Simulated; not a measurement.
# O6ReNa2, PBEsol with spin-orbit coupling: a self-consistent calculation at fixed positions

Program: an electronic-structure code (development build), plane waves with its own PAW datasets. The cell is a known structure type with other elements put in, at an estimated volume. It was generated, and needn't be a real material.

## Input

Lengths are in Å, energies in eV and positions fractional. Keys for the starting density, mixing and convergence are left out.

```yaml
crystal:
  lattice:
    - [2.580233, 4.469092, 0.0]
    - [-2.580233, 4.469092, 0.0]
    - [0.0, 0.0, 4.047442]
  atoms:
    - { symbol: O, position: [0.1617, 0.6766, 0.7724] }
    - { symbol: O, position: [0.1617, 0.1617, 0.7724] }
    - { symbol: O, position: [0.6766, 0.1617, 0.7724] }
    - { symbol: O, position: [0.8383, 0.3234, 0.2276] }
    - { symbol: O, position: [0.3234, 0.8383, 0.2276] }
    - { symbol: O, position: [0.8383, 0.8383, 0.2276] }
    - { symbol: Re, position: [0.0, 0.0, 0.0] }
    - { symbol: Na, position: [0.3333, 0.3334, 0.3007] }
    - { symbol: Na, position: [0.6667, 0.6666, 0.6993] }
kpoints:
  mp_grid: { grid: [4, 4, 5], shift: [0.0, 0.0, 0.0] }
magnetization:
  noncollinear: true
  spin_orbit: true
scf:
  occupations: { method: fermi_dirac }
hamiltonian:
  pseudopotentials: { kind: paw_fr }
  xc: pbesol
basis:
  ecutwfc: 420
```

## Result

- Free energy: -17070.9637 eV per cell, -1896.7737 eV per atom (its zero depends on the PAW datasets)
- Energy extrapolated to zero smearing: -17070.8041 eV per cell
- Valence electrons: 69
- k-points at the start of the run: 27
- Spin: spinor wavefunctions, with every site's spin moment under 0.01 μB

Electrons near each atom are the smooth valence density's integral over a sphere (radii in Å: O 0.95, Re 1.40, Na 1.40). The spheres may overlap, only waves up to 11 Å⁻¹ are summed, and the values aren't ionic charges.

| Atom | Electrons |
|---|---|
| O 1 | 5.76 |
| O 2 | 5.76 |
| O 3 | 5.76 |
| O 4 | 5.76 |
| O 5 | 5.76 |
| O 6 | 5.76 |
| Re 7 | 17.78 |
| Na 8 | 8.36 |
| Na 9 | 8.36 |

Long-wave Fourier components of the smooth valence density, as its integral over the cell times exp(-iG·r), in electrons:

| h k l | d, Å | Re | Im |
|---|---|---|---|
| 0 1 0 | 4.469 | 9.63 | 0.00 |
| 1 0 0 | 4.469 | 9.63 | 0.00 |
| 1 1 0 | 4.469 | 9.63 | 0.00 |
| 0 0 1 | 4.047 | 9.78 | 0.00 |
| 0 1 1 | 3.000 | 7.03 | 0.00 |
| 0 1 -1 | 3.000 | 14.7 | 0.00 |
| 1 0 1 | 3.000 | 7.02 | 0.00 |
| 1 0 -1 | 3.000 | 14.7 | 0.00 |
| 1 1 1 | 3.000 | 14.7 | 0.00 |
| 1 1 -1 | 3.000 | 7.02 | 0.00 |
| 1 2 0 | 2.580 | 11.4 | 0.00 |
| 1 -1 0 | 2.580 | 11.4 | 0.00 |
| 2 1 0 | 2.580 | 11.4 | 0.00 |
| 0 2 0 | 2.235 | -10.5 | 0.00 |

A later search on this cell and these settings reached a state 20 meV per atom lower, so the state above isn't the ground state.
